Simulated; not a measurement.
# As2Pt2La2, r2SCAN: a self-consistent calculation at fixed positions

Program: an electronic-structure code (development build), plane waves with its own PAW datasets. The cell is a known structure type with other elements put in, then strained and with its atoms displaced. It was generated, and needn't be a real material.

## Input

Lengths are in Å, energies in eV and positions fractional. Keys for the starting density, mixing and convergence are left out.

```yaml
crystal:
  lattice:
    - [0.011582, 4.219386, -0.088366]
    - [4.222923, 0.011582, -0.116143]
    - [2.324602, 2.273242, -7.33487]
  atoms:
    - { symbol: As, position: [0.011969, 0.990736, 0.005098] }
    - { symbol: As, position: [0.793106, 0.248561, 0.504434] }
    - { symbol: Pt, position: [0.150108, 0.183939, 0.674997] }
    - { symbol: Pt, position: [0.94274, 0.43248, 0.153954] }
    - { symbol: La, position: [0.575862, 0.570078, 0.833152] }
    - { symbol: La, position: [0.300603, 0.840088, 0.344843] }
kpoints:
  mp_grid: { grid: [5, 5, 3], shift: [0.5, 0.5, 0.0] }
magnetization:
  spin_polarized: false
scf:
  occupations: { method: fermi_dirac, width: 0.0342 }
  lower_state_search: "off"
hamiltonian:
  pseudopotentials: { kind: paw }
  xc: r2scan
basis:
  ecutwfc: 500
```

## Result

- Free energy: -47339.8523 eV per cell, -7889.9754 eV per atom (its zero depends on the PAW datasets)
- Energy extrapolated to zero smearing: -47339.8475 eV per cell
- Valence electrons: 88
- k-points at the start of the run: 38
- Spin: not polarised

Electrons near each atom are the smooth valence density's integral over a sphere (radii in Å: As 1.40, Pt 1.40, La 1.40). The spheres may overlap, only waves up to 11 Å⁻¹ are summed, and the values aren't ionic charges.

| Atom | Electrons |
|---|---|
| As 1 | 14.72 |
| As 2 | 14.60 |
| Pt 3 | 17.36 |
| Pt 4 | 17.35 |
| La 5 | 8.24 |
| La 6 | 8.23 |

Long-wave Fourier components of the smooth valence density, as the integral over the cell of the density times exp(-iG·r), in electrons:

| h k l | d, Å | Re | Im |
|---|---|---|---|
| 0 0 1 | 7.219 | 1.30 | 1.41 |
| 0 1 1 | 4.111 | 6.53 | 20.8 |
| 1 0 1 | 4.095 | 16.8 | -6.86 |
| 1 0 0 | 4.002 | 28.4 | 1.43 |
| 0 1 0 | 3.989 | 2.86 | -21.4 |
| 0 0 2 | 3.610 | 5.98 | -14.0 |
| 0 1 2 | 3.264 | -6.14 | -0.16 |
| 1 0 2 | 3.240 | 6.87 | -7.31 |
| 1 0 -1 | 3.107 | 3.27 | 4.06 |
| 0 1 -1 | 3.088 | -7.89 | 4.84 |
| 1 1 1 | 2.987 | 0.53 | 3.90 |
| 1 -1 0 | 2.977 | 0.18 | 3.36 |
| 1 1 2 | 2.831 | 13.6 | 21.5 |
| 1 -1 -1 | 2.761 | 14.0 | -26.2 |

This state isn't known to be the ground state.
